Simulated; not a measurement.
# TmZn3, r2SCAN: a self-consistent calculation at fixed positions

Program: an electronic-structure code (development build), plane waves with its own PAW datasets. The cell is a known structure type with other elements put in, then strained and with its atoms displaced. It was generated, and needn't be a real material.

## Input

Lengths are in Å, energies in eV and positions fractional. Keys for the starting density, mixing and convergence are left out.

```yaml
crystal:
  lattice:
    - [4.081583, 1.0e-06, -0.069102]
    - [1.0e-06, 4.200625, -0.07947]
    - [-0.069102, -0.07947, 4.127833]
  atoms:
    - { symbol: Tm, position: [0.009281, 0.037953, 0.981021] }
    - { symbol: Zn, position: [0.040864, 0.442948, 0.527264] }
    - { symbol: Zn, position: [0.540623, 0.982384, 0.479289] }
    - { symbol: Zn, position: [0.467382, 0.520806, 0.929001] }
kpoints:
  mp_grid: { grid: [5, 4, 5], shift: [0.0, 0.5, 0.0] }
magnetization:
  spin_polarized: false
scf:
  occupations: { method: fermi_dirac }
  lower_state_search: standard
hamiltonian:
  pseudopotentials: { kind: paw }
  xc: r2scan
basis:
  ecutwfc: 500
```

## Result

- Free energy: -22898.9890 eV per cell, -5724.7473 eV per atom (its zero depends on the PAW datasets)
- Energy extrapolated to zero smearing: -22898.8205 eV per cell
- Valence electrons: 59
- k-points at the start of the run: 50
- Spin: not polarised

Electrons near each atom are the smooth valence density's integral over a sphere (radii in Å: Tm 1.40, Zn 1.40). The spheres may overlap, only waves up to 11 Å⁻¹ are summed, and the values aren't ionic charges.

| Atom | Electrons |
|---|---|
| Tm 1 | 21.04 |
| Zn 2 | 11.40 |
| Zn 3 | 11.28 |
| Zn 4 | 11.33 |

Long-wave Fourier components of the smooth valence density, as its integral over the cell times exp(-iG·r), in electrons:

| h k l | d, Å | Re | Im |
|---|---|---|---|
| 0 1 0 | 4.198 | 8.79 | -5.48 |
| 0 0 1 | 4.124 | 7.72 | 6.83 |
| 1 0 0 | 4.080 | 8.72 | -3.07 |
| 0 1 -1 | 3.000 | 6.48 | 3.56 |
| 1 0 -1 | 2.950 | 6.60 | -3.25 |
| 1 -1 0 | 2.927 | 8.57 | 13.4 |
| 1 1 0 | 2.925 | 6.61 | -3.56 |
| 0 1 1 | 2.887 | 7.51 | -4.81 |
| 1 0 1 | 2.853 | 9.42 | -1.66 |
| 1 1 -1 | 2.445 | 33.7 | -8.22 |
| 1 -1 1 | 2.390 | 30.3 | 2.24 |
| 1 -1 -1 | 2.384 | 33.7 | -6.55 |
| 1 1 1 | 2.330 | 33.6 | 0.61 |
| 0 2 0 | 2.099 | 28.6 | -1.53 |

This state isn't known to be the ground state.
